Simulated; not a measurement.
# Nd2Rh4, a composed functional: a self-consistent calculation at fixed positions

Program: an electronic-structure code (development build), plane waves with its own PAW datasets. The cell is disordered. It was generated, and needn't be a real material.

## Input

Lengths are in Å, energies in eV and positions fractional. Keys for the starting density, mixing and convergence are left out.

```yaml
crystal:
  lattice:
    - [5.539248, 0.054485, -0.466002]
    - [1.011995, 4.192133, -0.39645]
    - [-0.170071, 0.280766, 4.938842]
  atoms:
    - { symbol: Nd, position: [0.666677, 0.205485, 0.22536] }
    - { symbol: Nd, position: [0.088991, 0.347106, 0.937006] }
    - { symbol: Rh, position: [0.302962, 0.05874, 0.488026] }
    - { symbol: Rh, position: [0.437141, 0.763279, 0.945551] }
    - { symbol: Rh, position: [0.121899, 0.617495, 0.447835] }
    - { symbol: Rh, position: [0.709961, 0.706651, 0.584655] }
kpoints:
  mp_grid: { grid: [4, 4, 4], shift: [0.0, 0.5, 0.0] }
magnetization:
  spin_polarized: false
scf:
  occupations: { method: fermi_dirac, width: 0.026 }
  lower_state_search: "off"
hamiltonian:
  pseudopotentials: { kind: paw }
  xc:
    exchange: { pbe: { weight: 1.0, kappa: 0.625, mu: 0.1595 } }
    correlation: lyp
basis:
  ecutwfc: 420
```

## Result

- Free energy: -39920.4132 eV per cell, -6653.4022 eV per atom (its zero depends on the PAW datasets)
- Energy extrapolated to zero smearing: -39920.3704 eV per cell
- Valence electrons: 96
- k-points at the start of the run: 32
- Spin: not polarised

Electrons near each atom are the smooth valence density's integral over a sphere (radii in Å: Nd 1.40, Rh 1.40). The spheres may overlap, only waves up to 11 Å⁻¹ are summed, and the values aren't ionic charges.

| Atom | Electrons |
|---|---|
| Nd 1 | 11.80 |
| Nd 2 | 11.86 |
| Rh 3 | 16.73 |
| Rh 4 | 16.44 |
| Rh 5 | 16.63 |
| Rh 6 | 16.61 |

Long-wave Fourier components of the smooth valence density, as the integral over the cell of the density times exp(-iG·r), in electrons:

| h k l | d, Å | Re | Im |
|---|---|---|---|
| 1 0 0 | 5.350 | -7.64 | -11.8 |
| 0 0 1 | 4.915 | -15.4 | 0.15 |
| 0 1 0 | 4.193 | -2.69 | 13.9 |
| 1 0 -1 | 3.835 | -7.58 | 3.13 |
| 1 1 0 | 3.784 | -18.0 | -12.6 |
| 1 0 1 | 3.436 | -6.31 | 0.60 |
| 0 1 -1 | 3.215 | 9.13 | -5.43 |
| 0 1 1 | 3.165 | -14.0 | -10.9 |
| 1 1 -1 | 3.141 | -1.03 | 1.17 |
| 1 -1 0 | 2.964 | -11.0 | 3.70 |
| 1 1 1 | 2.874 | 27.3 | -17.4 |
| 2 0 0 | 2.675 | -9.24 | -11.4 |
| 1 -1 -1 | 2.596 | 1.90 | 10.4 |
| 2 1 0 | 2.560 | -8.53 | 17.4 |

This state isn't known to be the ground state. Spin polarisation was switched off, and a magnetic state may lie much lower.
